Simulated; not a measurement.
# La2Fe2As2O2, r2SCAN +U: a self-consistent calculation at fixed positions

Program: an electronic-structure code (development build), plane waves with its own PAW datasets. The cell matches entry 4107570 of the Crystallography Open Database, at 1.026 times its volume per atom.

## Input

Lengths are in Å, energies in eV and positions fractional. Keys for the starting density, mixing and convergence are left out.

```yaml
crystal:
  lattice:
    - [4.06946661, 0.0, 0.0]
    - [0.0, 4.06946661, 0.0]
    - [0.0, 0.0, 8.81484306]
  atoms:
    - { symbol: La, position: [0.25, 0.25, 0.14154] }
    - { symbol: La, position: [0.75, 0.75, 0.85846] }
    - { symbol: Fe, position: [0.75, 0.25, 0.5], spin: 1.0 }
    - { symbol: Fe, position: [0.25, 0.75, 0.5], spin: -1.0 }
    - { symbol: As, position: [0.25, 0.25, 0.6512] }
    - { symbol: As, position: [0.75, 0.75, 0.3488] }
    - { symbol: O, position: [0.75, 0.25, 0.0] }
    - { symbol: O, position: [0.25, 0.75, 0.0] }
kpoints:
  mp_grid: { grid: [5, 5, 2], shift: [0.5, 0.5, 0.5] }
magnetization:
  spin_polarized: true
scf:
  occupations: { method: fermi_dirac, width: 0.0146 }
  lower_state_search: "off"
hamiltonian:
  pseudopotentials: { kind: paw }
  xc: r2scan
  hubbard:
    projectors: all-electron-ortho-atomic
    sites: [{ species: Fe, l: d, u_eff: 4.76 }]
basis:
  ecutwfc: 500
```

## Result

- Free energy: -32374.0565 eV per cell, -4046.7571 eV per atom (its zero depends on the PAW datasets)
- Valence electrons: 96
- Spin: collinear
- Total spin moment of the cell: about 0.0 μB

Electrons near each atom are the smooth valence density's integral over a sphere (radii in Å: La 1.40, Fe 1.40, As 1.40, O 0.95). The spheres may overlap, only waves up to 11 Å⁻¹ are summed, and the values aren't ionic charges. The spin moments are the program's own, from other spheres that don't overlap.

| Atom | Electrons | Spin moment, μB |
|---|---|---|
| La 1 | 8.23 | 0.00 |
| La 2 | 8.23 | 0.00 |
| Fe 3 | 15.53 | 3.31 |
| Fe 4 | 15.53 | -3.31 |
| As 5 | 14.47 | 0.00 |
| As 6 | 14.47 | 0.00 |
| O 7 | 5.74 | 0.00 |
| O 8 | 5.74 | 0.00 |

Long-wave Fourier components of the smooth valence density, as its integral over the cell times exp(-iG·r), in electrons:

| h k l | d, Å | Re | Im |
|---|---|---|---|
| 0 0 1 | 8.815 | -23.3 | 0.00 |
| 0 0 2 | 4.407 | 26.9 | 0.00 |
| 0 1 1 | 3.695 | 10.3 | 0.00 |
| 0 1 -1 | 3.695 | -10.3 | 0.00 |
| 1 0 1 | 3.695 | 10.3 | 0.00 |
| 1 0 -1 | 3.695 | -10.3 | 0.00 |
| 0 1 2 | 2.990 | -27.0 | 0.00 |
| 0 1 -2 | 2.990 | 27.0 | 0.00 |
| 1 0 2 | 2.990 | -27.0 | 0.00 |
| 1 0 -2 | 2.990 | 27.0 | 0.00 |
| 0 0 3 | 2.938 | -1.10 | 0.00 |
| 1 1 0 | 2.877 | 4.01 | 0.00 |
| 1 -1 0 | 2.877 | -4.01 | 0.00 |
| 1 1 1 | 2.736 | -6.21 | 0.00 |

This state isn't known to be the ground state.
